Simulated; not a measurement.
# Si2SrAg2, HSE06: a self-consistent calculation at fixed positions

Program: an electronic-structure code (development build), plane waves with its own PAW datasets. The cell is a known structure type with other elements put in, at an estimated volume. It was generated, and needn't be a real material.

## Input

Lengths are in Å, energies in eV and positions fractional. Keys for the starting density, mixing and convergence are left out.

```yaml
crystal:
  lattice:
    - [0.0, 4.178836, 0.0]
    - [4.178836, 0.0, 0.0]
    - [2.089418, 2.089418, -5.357611]
  atoms:
    - { symbol: Si, position: [0.378, 0.378, 0.244] }
    - { symbol: Si, position: [0.622, 0.622, 0.756] }
    - { symbol: Sr, position: [0.0, 0.0, 0.0] }
    - { symbol: Ag, position: [0.75, 0.25, 0.5] }
    - { symbol: Ag, position: [0.25, 0.75, 0.5] }
kpoints:
  mp_grid: { grid: [3, 3, 2], shift: [0, 0, 0] }
magnetization:
  spin_polarized: false
scf:
  occupations: { method: fermi_dirac, width: 0.0796 }
hamiltonian:
  pseudopotentials: { kind: paw }
  xc: hse06
basis:
  ecutwfc: 420
```

## Result

The hybrid ran on the mesh above. Its free energy and density were then corrected to a 5×5×4 mesh, by adding the change that a PBE run showed between the two meshes.

- Free energy: -20007.7925 eV per cell, -4001.5585 eV per atom (its zero depends on the PAW datasets)
- Valence electrons: 56
- k-points at the start of the run: 8
- Spin: not polarised

Electrons near each atom are the smooth valence density's integral over a sphere (radii in Å: Si 1.40, Sr 1.40, Ag 1.40). The spheres may overlap, only waves up to 11 Å⁻¹ are summed, and the values aren't ionic charges.

| Atom | Electrons |
|---|---|
| Si 1 | 3.46 |
| Si 2 | 3.46 |
| Sr 3 | 8.11 |
| Ag 4 | 18.41 |
| Ag 5 | 18.41 |

Long-wave Fourier components of the smooth valence density, as its integral over the cell times exp(-iG·r), in electrons:

| h k l | d, Å | Re | Im |
|---|---|---|---|
| 0 0 1 | 5.358 | -25.3 | 0.00 |
| 0 1 0 | 3.893 | 3.31 | 0.00 |
| 0 1 1 | 3.893 | 3.30 | 0.00 |
| 1 0 0 | 3.893 | 3.31 | 0.00 |
| 1 0 1 | 3.893 | 3.30 | 0.00 |
| 1 1 1 | 2.955 | -18.5 | 0.00 |
| 1 -1 0 | 2.955 | -18.5 | 0.00 |
| 0 1 2 | 2.715 | 5.04 | 0.00 |
| 0 1 -1 | 2.715 | 5.05 | 0.00 |
| 1 0 2 | 2.715 | 5.04 | 0.00 |
| 1 0 -1 | 2.715 | 5.05 | 0.00 |
| 0 0 2 | 2.679 | 25.5 | 0.00 |
| 1 1 0 | 2.587 | 26.2 | 0.00 |
| 1 1 2 | 2.587 | 26.2 | 0.00 |

This state isn't known to be the ground state.
